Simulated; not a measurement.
# Mg4Yb6Sn, r2SCAN: a self-consistent calculation at fixed positions

Program: an electronic-structure code (development build), plane waves with its own PAW datasets. The system is an isolated atom, molecule or cluster in a periodic box.

## Input

Lengths are in Å, energies in eV and positions fractional. Keys for the starting density, mixing and convergence are left out.

```yaml
crystal:
  lattice:
    - [15.211484, 0.0, 0.0]
    - [0.0, 15.51779, 0.0]
    - [0.0, 0.0, 15.624769]
  atoms:
    - { symbol: Mg, position: [0.51662194, 0.677619608, 0.421925522] }
    - { symbol: Mg, position: [0.634208024, 0.396433587, 0.438166231] }
    - { symbol: Yb, position: [0.671128012, 0.585277527, 0.56126233] }
    - { symbol: Yb, position: [0.64875812, 0.561400583, 0.32017313] }
    - { symbol: Mg, position: [0.527029307, 0.5310859, 0.67982687] }
    - { symbol: Mg, position: [0.328871988, 0.438516395, 0.472698688] }
    - { symbol: Sn, position: [0.507363583, 0.505446908, 0.48121275] }
    - { symbol: Yb, position: [0.37001714, 0.628422734, 0.59039156] }
    - { symbol: Yb, position: [0.334538741, 0.590584414, 0.360325636] }
    - { symbol: Yb, position: [0.49169325, 0.350364427, 0.612085701] }
    - { symbol: Yb, position: [0.461397441, 0.322380392, 0.378135735] }
kpoints:
  mp_grid: { grid: [1, 1, 1], shift: [0.0, 0.0, 0.0] }
magnetization:
  spin_polarized: false
scf:
  occupations: { method: fermi_dirac }
  lower_state_search: standard
hamiltonian:
  pseudopotentials: { kind: paw }
  xc: r2scan
basis:
  ecutwfc: 500
```

## Result

- Free energy: -96568.3113 eV per cell, -8778.9374 eV per atom (its zero depends on the PAW datasets)
- Energy extrapolated to zero smearing: -96568.0088 eV per cell
- Valence electrons: 198
- k-points at the start of the run: 1
- Spin: not polarised

Electrons near each atom are the smooth valence density's integral over a sphere (radii in Å: Mg 1.40, Yb 1.40, Sn 1.40). The spheres may overlap, only waves up to 11 Å⁻¹ are summed, and the values aren't ionic charges.

| Atom | Electrons |
|---|---|
| Mg 1 | 8.83 |
| Mg 2 | 8.90 |
| Yb 3 | 21.98 |
| Yb 4 | 21.96 |
| Mg 5 | 8.87 |
| Mg 6 | 8.87 |
| Sn 7 | 12.47 |
| Yb 8 | 21.95 |
| Yb 9 | 21.97 |
| Yb 10 | 21.96 |
| Yb 11 | 21.98 |

Long-wave Fourier components of the smooth valence density, as its integral over the cell times exp(-iG·r), in electrons:

| h k l | d, Å | Re | Im |
|---|---|---|---|
| 0 0 1 | 15.625 | -147 | -21.7 |
| 0 1 0 | 15.518 | -147 | 11.8 |
| 1 0 0 | 15.211 | -144 | -2.59 |
| 0 1 1 | 11.010 | 109 | 8.49 |
| 0 1 -1 | 11.010 | 107 | -23.1 |
| 1 0 1 | 10.899 | 107 | 14.6 |
| 1 0 -1 | 10.899 | 107 | -5.49 |
| 1 1 0 | 10.863 | 102 | 1.11 |
| 1 -1 0 | 10.863 | 103 | -8.21 |
| 1 1 1 | 8.919 | -76.6 | -6.83 |
| 1 1 -1 | 8.919 | -74.9 | -1.22 |
| 1 -1 1 | 8.919 | -76.3 | -3.90 |
| 1 -1 -1 | 8.919 | -74.8 | 11.5 |
| 0 0 2 | 7.812 | 39.3 | 17.3 |

This state isn't known to be the ground state.
